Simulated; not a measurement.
# Cl6Ir2, PBE: a self-consistent calculation at fixed positions

Program: an electronic-structure code (development build), plane waves with its own PAW datasets. The cell is a known structure type with other elements put in, at an estimated volume. It was generated, and needn't be a real material.

## Input

Lengths are in Å, energies in eV and positions fractional. Keys for the starting density, mixing and convergence are left out.

```yaml
crystal:
  lattice:
    - [5.994726, 0.0, 0.0]
    - [2.997363, -5.223976, 0.0]
    - [1.934194, 0.0, -5.714316]
  atoms:
    - { symbol: Cl, position: [0.419, 0.656, 0.228] }
    - { symbol: Cl, position: [0.925, 0.656, 0.772] }
    - { symbol: Cl, position: [0.581, 0.344, 0.772] }
    - { symbol: Cl, position: [0.075, 0.344, 0.228] }
    - { symbol: Ir, position: [0.167, 0.666, 0.0] }
    - { symbol: Ir, position: [0.833, 0.334, 0.0] }
    - { symbol: Cl, position: [0.233, 0.0, 0.774] }
    - { symbol: Cl, position: [0.767, 0.0, 0.226] }
kpoints:
  mp_grid: { grid: [4, 4, 3], shift: [0.0, 0.5, 0.0] }
magnetization:
  spin_polarized: false
scf:
  occupations: { method: cold, width: 0.0352 }
  lower_state_search: "off"
hamiltonian:
  pseudopotentials: { kind: paw }
  xc: pbe
basis:
  ecutwfc: 420
```

## Result

- Free energy: -30351.4104 eV per cell, -3793.9263 eV per atom (its zero depends on the PAW datasets)
- Energy extrapolated to zero smearing: -30351.4104 eV per cell
- Valence electrons: 76
- k-points at the start of the run: 16
- Spin: not polarised

Electrons near each atom are the smooth valence density's integral over a sphere (radii in Å: Cl 1.28, Ir 1.40). The spheres may overlap, only waves up to 11 Å⁻¹ are summed, and the values aren't ionic charges.

| Atom | Electrons |
|---|---|
| Cl 1 | 6.30 |
| Cl 2 | 6.30 |
| Cl 3 | 6.30 |
| Cl 4 | 6.30 |
| Ir 5 | 16.11 |
| Ir 6 | 16.11 |
| Cl 7 | 6.27 |
| Cl 8 | 6.27 |

Long-wave Fourier components of the smooth valence density, as its integral over the cell times exp(-iG·r), in electrons:

| h k l | d, Å | Re | Im |
|---|---|---|---|
| 0 0 1 | 5.714 | 33.7 | 0.00 |
| 0 1 0 | 5.224 | -15.2 | 0.00 |
| 1 0 0 | 4.989 | 14.9 | 0.00 |
| 1 1 0 | 4.989 | 14.9 | 0.00 |
| 1 0 1 | 4.426 | 13.5 | 0.00 |
| 1 1 1 | 4.426 | 13.5 | 0.00 |
| 0 1 1 | 3.856 | -12.0 | 0.00 |
| 0 1 -1 | 3.856 | -12.0 | 0.00 |
| 1 0 -1 | 3.323 | 10.4 | 0.00 |
| 1 1 -1 | 3.323 | 10.4 | 0.00 |
| 1 2 0 | 2.969 | -19.2 | 0.00 |
| 1 -1 0 | 2.969 | -19.2 | 0.00 |
| 2 1 1 | 2.947 | 17.6 | 0.00 |
| 0 0 2 | 2.857 | 0.49 | 0.00 |

This state isn't known to be the ground state.
